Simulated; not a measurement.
# SnCa3O, LDA: a self-consistent calculation at fixed positions

Program: an electronic-structure code (development build), plane waves with its own PAW datasets. The cell matches entry 1525461 of the Crystallography Open Database, at 0.981 times its volume per atom.

## Input

Lengths are in Å, energies in eV and positions fractional. Keys for the starting density, mixing and convergence are left out.

```yaml
crystal:
  lattice:
    - [4.803551, 0.0, 0.0]
    - [0.0, 4.803551, 0.0]
    - [0.0, 0.0, 4.803551]
  atoms:
    - { symbol: Sn, position: [0.5, 0.5, 0.5] }
    - { symbol: Ca, position: [0.5, 0.0, 0.0] }
    - { symbol: Ca, position: [0.0, 0.5, 0.0] }
    - { symbol: Ca, position: [0.0, 0.0, 0.5] }
    - { symbol: O, position: [0.0, 0.0, 0.0] }
kpoints:
  mp_grid: { grid: [4, 4, 4], shift: [0.0, 0.0, 0.0] }
magnetization:
  spin_polarized: false
scf:
  occupations: { method: fermi_dirac, width: 0.115 }
  lower_state_search: "off"
hamiltonian:
  pseudopotentials: { kind: paw }
  xc: lda
basis:
  ecutwfc: 420
```

## Result

- Free energy: -11758.8881 eV per cell, -2351.7776 eV per atom (its zero depends on the PAW datasets)
- Energy extrapolated to zero smearing: -11758.8787 eV per cell
- Valence electrons: 50
- k-points at the start of the run: 10
- Spin: not polarised

Electrons near each atom are the smooth valence density's integral over a sphere (radii in Å: Sn 1.40, Ca 1.40, O 0.95). The spheres may overlap, only waves up to 11 Å⁻¹ are summed, and the values aren't ionic charges.

| Atom | Electrons |
|---|---|
| Sn 1 | 12.38 |
| Ca 2 | 8.55 |
| Ca 3 | 8.55 |
| Ca 4 | 8.55 |
| O 5 | 5.62 |

Long-wave Fourier components of the smooth valence density, as its integral over the cell times exp(-iG·r), in electrons:

| h k l | d, Å | Re | Im |
|---|---|---|---|
| 0 0 1 | 4.804 | 1.81 | 0.00 |
| 0 1 0 | 4.804 | 1.81 | 0.00 |
| 1 0 0 | 4.804 | 1.81 | 0.00 |
| 0 1 1 | 3.397 | 7.76 | 0.00 |
| 0 1 -1 | 3.397 | 7.76 | 0.00 |
| 1 0 1 | 3.397 | 7.76 | 0.00 |
| 1 0 -1 | 3.397 | 7.76 | 0.00 |
| 1 1 0 | 3.397 | 7.76 | 0.00 |
| 1 -1 0 | 3.397 | 7.76 | 0.00 |
| 1 1 1 | 2.773 | -19.0 | 0.00 |
| 1 1 -1 | 2.773 | -19.0 | 0.00 |
| 1 -1 1 | 2.773 | -19.0 | 0.00 |
| 1 -1 -1 | 2.773 | -19.0 | 0.00 |
| 0 0 2 | 2.402 | 23.9 | 0.00 |

This state isn't known to be the ground state.
